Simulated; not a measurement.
# ISi2, r2SCAN: a self-consistent calculation at fixed positions

Program: an electronic-structure code (development build), plane waves with its own PAW datasets. The cell is a known structure type with other elements put in, then strained and with its atoms displaced. It was generated, and needn't be a real material.

## Input

Lengths are in Å, energies in eV and positions fractional. Keys for the starting density, mixing and convergence are left out.

```yaml
crystal:
  lattice:
    - [4.148548, -0.070011, 0.009674]
    - [-2.134905, 3.617372, 0.033966]
    - [0.010721, 0.049657, 4.546691]
  atoms:
    - { symbol: I, position: [0.010815, 0.00922, 0.008517] }
    - { symbol: Si, position: [0.333828, 0.670204, 0.496627] }
    - { symbol: Si, position: [0.666106, 0.326112, 0.510631] }
kpoints:
  mp_grid: { grid: [5, 5, 4], shift: [0.5, 0.0, 0.0] }
magnetization:
  spin_polarized: false
scf:
  occupations: { method: fermi_dirac }
  lower_state_search: "off"
hamiltonian:
  pseudopotentials: { kind: paw }
  xc: r2scan
basis:
  ecutwfc: 500
```

## Result

- Free energy: -8804.3091 eV per cell, -2934.7697 eV per atom (its zero depends on the PAW datasets)
- Energy extrapolated to zero smearing: -8804.2809 eV per cell
- Valence electrons: 25
- k-points at the start of the run: 51
- Spin: not polarised

Electrons near each atom are the smooth valence density's integral over a sphere (radii in Å: I 1.40, Si 1.40). The spheres may overlap, only waves up to 11 Å⁻¹ are summed, and the values aren't ionic charges.

| Atom | Electrons |
|---|---|
| I 1 | 15.07 |
| Si 2 | 3.28 |
| Si 3 | 3.28 |

Long-wave Fourier components of the smooth valence density, as its integral over the cell times exp(-iG·r), in electrons:

| h k l | d, Å | Re | Im |
|---|---|---|---|
| 0 0 1 | 4.546 | 8.69 | -0.60 |
| 1 -1 0 | 3.642 | 9.99 | -0.10 |
| 0 1 0 | 3.580 | 10.1 | -0.69 |
| 1 0 0 | 3.537 | 9.89 | -0.78 |
| 1 -1 -1 | 2.852 | 10.5 | 0.43 |
| 0 1 1 | 2.843 | 10.5 | -1.08 |
| 1 -1 1 | 2.833 | 10.6 | -0.64 |
| 1 0 1 | 2.812 | 10.3 | -1.18 |
| 0 1 -1 | 2.783 | 10.2 | -0.02 |
| 1 0 -1 | 2.771 | 10.3 | -0.12 |
| 0 0 2 | 2.273 | 8.34 | -0.84 |
| 1 -2 0 | 2.100 | 6.88 | 0.33 |
| 2 -1 0 | 2.073 | 6.69 | -0.52 |
| 1 1 0 | 2.039 | 6.41 | -0.83 |

This state isn't known to be the ground state.
